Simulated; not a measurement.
# Br2I3N2Li12, a composed functional: a self-consistent calculation at fixed positions

Program: an electronic-structure code (development build), plane waves with its own PAW datasets. The cell is a crystal's, with a point defect. It was generated, and needn't be a real material.

## Input

Lengths are in Å, energies in eV and positions fractional. Keys for the starting density, mixing and convergence are left out.

```yaml
crystal:
  lattice:
    - [-9.442544, 4.557276, 4.495414]
    - [4.803767, -0.030216, 4.69062]
    - [4.734147, 4.543623, 0.039404]
  atoms:
    - { symbol: Br, position: [0.004226, 0.001151, 0.002893] }
    - { symbol: Br, position: [0.50827, 0.54157, 0.473588] }
    - { symbol: I, position: [0.363032, 0.109536, 0.129884] }
    - { symbol: I, position: [0.865406, 0.638241, 0.617224] }
    - { symbol: I, position: [0.622216, 0.872963, 0.887539] }
    - { symbol: "N", position: [0.24216, 0.736471, 0.768781] }
    - { symbol: "N", position: [0.761678, 0.295154, 0.226505] }
    - { symbol: Li, position: [0.345185, 0.677644, 0.044032] }
    - { symbol: Li, position: [0.846131, 0.161629, 0.512547] }
    - { symbol: Li, position: [0.354324, 0.644762, 0.664865] }
    - { symbol: Li, position: [0.843174, 0.149541, 0.14066] }
    - { symbol: Li, position: [0.152238, 0.83454, 0.484226] }
    - { symbol: Li, position: [0.650006, 0.375642, 0.964604] }
    - { symbol: Li, position: [0.17643, 0.888887, 0.804975] }
    - { symbol: Li, position: [0.661216, 0.333787, 0.313798] }
    - { symbol: Li, position: [0.358445, 0.060219, 0.677237] }
    - { symbol: Li, position: [0.845577, 0.554429, 0.141891] }
    - { symbol: Li, position: [0.169199, 0.465346, 0.860071] }
    - { symbol: Li, position: [0.665761, 0.960716, 0.319428] }
kpoints:
  mp_grid: { grid: [2, 3, 3], shift: [0.0, 0.0, 0.0] }
magnetization:
  spin_polarized: false
scf:
  occupations: { method: cold, width: 0.1275 }
  lower_state_search: "off"
hamiltonian:
  pseudopotentials: { kind: paw }
  xc:
    exchange: { pbe: { weight: 1.0, kappa: 1.177, mu: 0.1037 } }
    correlation: pbe
total_charge: 1
basis:
  ecutwfc: 420
```

## Result

- Free energy: -30846.9195 eV per cell, -1623.5221 eV per atom (its zero depends on the PAW datasets)
- Energy extrapolated to zero smearing: -30846.9195 eV per cell
- Valence electrons: 110
- k-points at the start of the run: 10
- Spin: not polarised

Electrons near each atom are the smooth valence density's integral over a sphere (radii in Å: Br 1.40, I 1.40, N 1.02, Li 1.40). The spheres may overlap, only waves up to 11 Å⁻¹ are summed, and the values aren't ionic charges.

| Atom | Electrons |
|---|---|
| Br 1 | 6.04 |
| Br 2 | 6.05 |
| I 3 | 15.06 |
| I 4 | 15.06 |
| I 5 | 15.07 |
| N 6 | 5.02 |
| N 7 | 5.06 |
| Li 8 | 3.38 |
| Li 9 | 3.41 |
| Li 10 | 2.76 |
| Li 11 | 2.93 |
| Li 12 | 3.42 |
| Li 13 | 3.41 |
| Li 14 | 3.86 |
| Li 15 | 3.93 |
| Li 16 | 2.73 |
| Li 17 | 3.82 |
| Li 18 | 3.72 |
| Li 19 | 2.86 |

Long-wave Fourier components of the smooth valence density, as its integral over the cell times exp(-iG·r), in electrons:

| h k l | d, Å | Re | Im |
|---|---|---|---|
| 1 0 0 | 10.618 | -11.5 | 11.5 |
| 1 -1 -1 | 5.714 | 7.48 | 9.18 |
| 0 1 0 | 5.641 | 10.6 | 13.9 |
| 0 0 1 | 5.515 | 12.7 | 7.60 |
| 1 -1 0 | 5.427 | -6.66 | -14.2 |
| 0 1 1 | 5.380 | -7.64 | -14.1 |
| 1 0 -1 | 5.323 | -11.2 | -14.3 |
| 2 0 0 | 5.309 | -13.3 | 14.3 |
| 2 -1 -1 | 4.744 | -8.80 | -2.60 |
| 1 1 0 | 4.631 | -10.3 | -5.56 |
| 1 0 1 | 4.554 | -9.20 | -0.93 |
| 2 -1 0 | 4.295 | -7.15 | -8.55 |
| 2 0 -1 | 4.247 | -11.5 | -10.1 |
| 1 1 1 | 4.218 | -11.1 | -10.4 |

This state isn't known to be the ground state.
